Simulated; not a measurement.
# LuCs2, PBE: a self-consistent calculation at fixed positions

Program: an electronic-structure code (development build), plane waves with its own PAW datasets. The cell is a known structure type with other elements put in, at an estimated volume. It was generated, and needn't be a real material.

## Input

Lengths are in Å, energies in eV and positions fractional. Keys for the starting density, mixing and convergence are left out.

```yaml
crystal:
  lattice:
    - [0.0, 3.748014, 3.748014]
    - [3.748014, 0.0, 3.748014]
    - [3.748014, 3.748014, 0.0]
  atoms:
    - { symbol: Lu, position: [0.0, 0.0, 0.0] }
    - { symbol: Cs, position: [0.25, 0.25, 0.25] }
    - { symbol: Cs, position: [0.75, 0.75, 0.75] }
kpoints:
  mp_grid: { grid: [4, 4, 4], shift: [0.0, 0.0, 0.0] }
magnetization:
  spin_polarized: false
scf:
  occupations: { method: fermi_dirac }
  lower_state_search: "off"
hamiltonian:
  pseudopotentials: { kind: paw }
  xc: pbe
basis:
  ecutwfc: 420
```

## Result

- Free energy: -26068.2479 eV per cell, -8689.4160 eV per atom (its zero depends on the PAW datasets)
- Energy extrapolated to zero smearing: -26068.1586 eV per cell
- Valence electrons: 43
- k-points at the start of the run: 8
- Spin: not polarised

Electrons near each atom are the smooth valence density's integral over a sphere (radii in Å: Lu 1.40, Cs 1.40). The spheres may overlap, only waves up to 11 Å⁻¹ are summed, and the values aren't ionic charges.

| Atom | Electrons |
|---|---|
| Lu 1 | 23.04 |
| Cs 2 | 6.79 |
| Cs 3 | 6.79 |

Long-wave Fourier components of the smooth valence density, as its integral over the cell times exp(-iG·r), in electrons:

| h k l | d, Å | Re | Im |
|---|---|---|---|
| 0 0 1 | 4.328 | 20.3 | 0.00 |
| 0 1 0 | 4.328 | 20.3 | 0.00 |
| 1 0 0 | 4.328 | 20.3 | 0.00 |
| 1 1 1 | 4.328 | 20.3 | 0.00 |
| 0 1 1 | 3.748 | 10.8 | 0.00 |
| 1 0 1 | 3.748 | 10.8 | 0.00 |
| 1 1 0 | 3.748 | 10.8 | 0.00 |
| 1 -1 0 | 2.650 | 20.2 | 0.00 |
| 0 1 -1 | 2.650 | 20.2 | 0.00 |
| 1 0 -1 | 2.650 | 20.2 | 0.00 |
| 1 1 2 | 2.650 | 20.2 | 0.00 |
| 1 2 1 | 2.650 | 20.2 | 0.00 |
| 2 1 1 | 2.650 | 20.2 | 0.00 |
| 1 -1 1 | 2.260 | 14.1 | 0.00 |

This state isn't known to be the ground state.
